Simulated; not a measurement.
# Bi2Cd2I2Se4, a composed functional: a self-consistent calculation at fixed positions

Program: an electronic-structure code (development build), plane waves with its own PAW datasets. The cell is strained, with displaced atoms. It was generated, and needn't be a real material.

## Input

Lengths are in Å, energies in eV and positions fractional. Keys for the starting density, mixing and convergence are left out.

```yaml
crystal:
  lattice:
    - [-0.042587, 4.292904, -0.009143]
    - [7.077188, -2.215833, -0.002789]
    - [0.172724, 0.020638, -10.512201]
  atoms:
    - { symbol: Bi, position: [0.290146, 0.608628, 0.327457] }
    - { symbol: Bi, position: [0.663432, 0.432909, 0.66579] }
    - { symbol: Cd, position: [0.038928, 0.989034, 0.511939] }
    - { symbol: Cd, position: [0.039652, 0.992513, 0.97584] }
    - { symbol: I, position: [0.310381, 0.714689, 0.926672] }
    - { symbol: I, position: [0.608238, 0.303806, 0.077468] }
    - { symbol: Se, position: [0.902208, 0.827762, 0.265288] }
    - { symbol: Se, position: [0.045602, 0.138113, 0.736857] }
    - { symbol: Se, position: [0.327543, 0.700445, 0.572636] }
    - { symbol: Se, position: [0.616668, 0.261754, 0.43122] }
kpoints:
  mp_grid: { grid: [5, 3, 2], shift: [0.5, 0.0, 0.5] }
magnetization:
  spin_polarized: false
scf:
  occupations: { method: cold, width: 0.0127 }
  lower_state_search: "off"
hamiltonian:
  pseudopotentials: { kind: paw }
  xc: { exchange: { b88: 0.24, slater: 0.76 }, correlation: vwn5 }
basis:
  ecutwfc: 420
```

## Result

- Free energy: -77224.6515 eV per cell, -7722.4652 eV per atom (its zero depends on the PAW datasets)
- Energy extrapolated to zero smearing: -77224.6515 eV per cell
- Valence electrons: 168
- k-points at the start of the run: 15
- Spin: not polarised

Electrons near each atom are the smooth valence density's integral over a sphere (radii in Å: Bi 1.40, Cd 1.40, I 1.40, Se 1.40). The spheres may overlap, only waves up to 11 Å⁻¹ are summed, and the values aren't ionic charges.

| Atom | Electrons |
|---|---|
| Bi 1 | 12.74 |
| Bi 2 | 12.64 |
| Cd 3 | 18.63 |
| Cd 4 | 18.60 |
| I 5 | 15.10 |
| I 6 | 15.06 |
| Se 7 | 14.98 |
| Se 8 | 14.94 |
| Se 9 | 15.00 |
| Se 10 | 14.89 |

Long-wave Fourier components of the smooth valence density, as its integral over the cell times exp(-iG·r), in electrons:

| h k l | d, Å | Re | Im |
|---|---|---|---|
| 0 0 1 | 10.512 | -15.6 | 4.02 |
| 0 1 0 | 7.054 | 17.2 | 6.41 |
| 0 1 1 | 5.905 | 15.8 | 4.23 |
| 0 1 -1 | 5.810 | -3.33 | -5.15 |
| 0 0 2 | 5.256 | 27.8 | 1.56 |
| 0 1 2 | 4.250 | 5.39 | 6.09 |
| 0 1 -2 | 4.180 | 31.9 | -8.75 |
| 1 -1 0 | 4.129 | 17.9 | -14.9 |
| 1 0 0 | 4.084 | 15.6 | -11.6 |
| 1 -1 -1 | 3.845 | 13.1 | -6.03 |
| 1 -1 1 | 3.842 | -10.2 | 1.92 |
| 1 0 1 | 3.818 | 15.7 | 5.38 |
| 1 0 -1 | 3.795 | -10.1 | -7.88 |
| 0 2 0 | 3.527 | -12.4 | -3.56 |

This state isn't known to be the ground state.
